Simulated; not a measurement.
# Rb2Co2Zn2Se6, r2SCAN with spin-orbit coupling: a self-consistent calculation at fixed positions

Program: an electronic-structure code (development build), plane waves with its own PAW datasets. The cell is a known structure type with other elements put in, at an estimated volume. It was generated, and needn't be a real material.

## Input

Lengths are in Å, energies in eV and positions fractional. Keys for the starting density, mixing and convergence are left out.

```yaml
crystal:
  lattice:
    - [3.993271, 0.0, 0.0]
    - [1.996635, -7.551328, 0.0]
    - [0.0, 0.0, -10.546376]
  atoms:
    - { symbol: Rb, position: [0.74062, 0.51876, 0.75] }
    - { symbol: Rb, position: [0.25938, 0.48124, 0.25] }
    - { symbol: Co, position: [0.0, 0.0, 0.0] }
    - { symbol: Co, position: [0.0, 0.0, 0.5] }
    - { symbol: Zn, position: [0.4595, 0.081, 0.75] }
    - { symbol: Zn, position: [0.5405, 0.919, 0.25] }
    - { symbol: Se, position: [0.38022, 0.23956, 0.93982] }
    - { symbol: Se, position: [0.61978, 0.76044, 0.43982] }
    - { symbol: Se, position: [0.61978, 0.76044, 0.06018] }
    - { symbol: Se, position: [0.38022, 0.23956, 0.56018] }
    - { symbol: Se, position: [0.05448, 0.89104, 0.75] }
    - { symbol: Se, position: [0.94552, 0.10896, 0.25] }
kpoints:
  mp_grid: { grid: [5, 3, 2], shift: [0.0, 0.5, 0.0] }
magnetization:
  noncollinear: true
  spin_orbit: true
scf:
  occupations: { method: fermi_dirac }
hamiltonian:
  pseudopotentials: { kind: paw_fr }
  xc: r2scan
basis:
  ecutwfc: 500
```

## Result

- Free energy: -56309.8450 eV per cell, -4692.4871 eV per atom (its zero depends on the PAW datasets)
- Energy extrapolated to zero smearing: -56309.7846 eV per cell
- Valence electrons: 172
- k-points at the start of the run: 16
- Spin: spinor wavefunctions, with every site's spin moment under 0.01 μB

Electrons near each atom are the smooth valence density's integral over a sphere (radii in Å: Rb 1.40, Co 1.39, Zn 1.40, Se 1.40). The spheres may overlap, only waves up to 11 Å⁻¹ are summed, and the values aren't ionic charges.

| Atom | Electrons |
|---|---|
| Rb 1 | 7.46 |
| Rb 2 | 7.46 |
| Co 3 | 15.93 |
| Co 4 | 15.93 |
| Zn 5 | 11.49 |
| Zn 6 | 11.49 |
| Se 7 | 14.96 |
| Se 8 | 14.96 |
| Se 9 | 14.96 |
| Se 10 | 14.96 |
| Se 11 | 15.05 |
| Se 12 | 15.05 |

Long-wave Fourier components of the smooth valence density, as its integral over the cell times exp(-iG·r), in electrons:

| h k l | d, Å | Re | Im |
|---|---|---|---|
| 0 1 0 | 7.551 | 63.4 | 0.00 |
| 0 1 1 | 6.140 | 11.9 | 0.00 |
| 0 1 -1 | 6.140 | -11.9 | 0.00 |
| 0 0 2 | 5.273 | 8.94 | 0.00 |
| 0 1 2 | 4.323 | 5.44 | 0.00 |
| 0 1 -2 | 4.323 | 5.44 | 0.00 |
| 1 0 0 | 3.861 | -4.21 | 0.00 |
| 1 1 0 | 3.861 | -4.21 | 0.00 |
| 0 2 0 | 3.776 | 3.31 | 0.00 |
| 1 0 1 | 3.625 | 14.9 | 0.00 |
| 1 0 -1 | 3.625 | -14.9 | 0.00 |
| 1 1 1 | 3.625 | -14.9 | 0.00 |
| 1 1 -1 | 3.625 | 14.9 | 0.00 |
| 0 2 1 | 3.555 | -3.30 | 0.00 |

A later search on this cell and these settings reached a state 109 meV per atom lower, so the state above isn't the ground state.
